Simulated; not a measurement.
# Te8Os4, a composed functional: a self-consistent calculation at fixed positions

Program: an electronic-structure code (development build), plane waves with its own PAW datasets. The cell is strained, with displaced atoms. It was generated, and needn't be a real material.

## Input

Lengths are in Å, energies in eV and positions fractional. Keys for the starting density, mixing and convergence are left out.

```yaml
crystal:
  lattice:
    - [6.310322, 0.112311, -0.151813]
    - [0.112311, 6.219262, 0.006741]
    - [-0.151813, 0.006741, 6.472286]
  atoms:
    - { symbol: Te, position: [0.375415, 0.382277, 0.390714] }
    - { symbol: Te, position: [0.092811, 0.606837, 0.88763] }
    - { symbol: Te, position: [0.865643, 0.115015, 0.617972] }
    - { symbol: Te, position: [0.613198, 0.860278, 0.121833] }
    - { symbol: Te, position: [0.603721, 0.619046, 0.611506] }
    - { symbol: Te, position: [0.876131, 0.359942, 0.109727] }
    - { symbol: Te, position: [0.120619, 0.880074, 0.394042] }
    - { symbol: Te, position: [0.352081, 0.130609, 0.886567] }
    - { symbol: Os, position: [0.972638, 0.019617, 0.988424] }
    - { symbol: Os, position: [0.478021, 0.988676, 0.519743] }
    - { symbol: Os, position: [0.494532, 0.516695, 0.974245] }
    - { symbol: Os, position: [0.98391, 0.501265, 0.485512] }
kpoints:
  mp_grid: { grid: [3, 3, 3], shift: [0.0, 0.0, 0.5] }
magnetization:
  spin_polarized: false
scf:
  occupations: { method: fermi_dirac }
  lower_state_search: "off"
hamiltonian:
  pseudopotentials: { kind: paw }
  xc: { exchange: { b88: 0.37, slater: 0.63 }, correlation: vwn5 }
basis:
  ecutwfc: 420
```

## Result

- Free energy: -100368.7485 eV per cell, -8364.0624 eV per atom (its zero depends on the PAW datasets)
- Energy extrapolated to zero smearing: -100368.7428 eV per cell
- Valence electrons: 192
- k-points at the start of the run: 14
- Spin: not polarised

Electrons near each atom are the smooth valence density's integral over a sphere (radii in Å: Te 1.40, Os 1.40). The spheres may overlap, only waves up to 11 Å⁻¹ are summed, and the values aren't ionic charges.

| Atom | Electrons |
|---|---|
| Te 1 | 14.38 |
| Te 2 | 14.37 |
| Te 3 | 14.41 |
| Te 4 | 14.34 |
| Te 5 | 14.55 |
| Te 6 | 14.57 |
| Te 7 | 14.40 |
| Te 8 | 14.32 |
| Os 9 | 15.26 |
| Os 10 | 15.20 |
| Os 11 | 15.14 |
| Os 12 | 15.03 |

Long-wave Fourier components of the smooth valence density, as its integral over the cell times exp(-iG·r), in electrons:

| h k l | d, Å | Re | Im |
|---|---|---|---|
| 0 0 1 | 6.467 | -0.76 | 4.39 |
| 1 0 0 | 6.302 | 0.93 | 0.90 |
| 0 1 0 | 6.216 | -1.33 | -0.26 |
| 1 0 -1 | 4.625 | 2.90 | 4.76 |
| 1 1 0 | 4.507 | 0.36 | -6.33 |
| 0 1 1 | 4.489 | 0.15 | -2.28 |
| 0 1 -1 | 4.474 | -2.38 | -4.25 |
| 1 0 1 | 4.410 | 3.63 | 1.04 |
| 1 -1 0 | 4.348 | 2.58 | 5.15 |
| 1 1 -1 | 3.754 | 8.03 | -2.10 |
| 1 -1 -1 | 3.669 | 9.52 | 3.02 |
| 1 1 1 | 3.644 | 5.96 | 0.40 |
| 1 -1 1 | 3.551 | 10.9 | 8.41 |
| 0 0 2 | 3.233 | 50.6 | 3.68 |

This state isn't known to be the ground state.
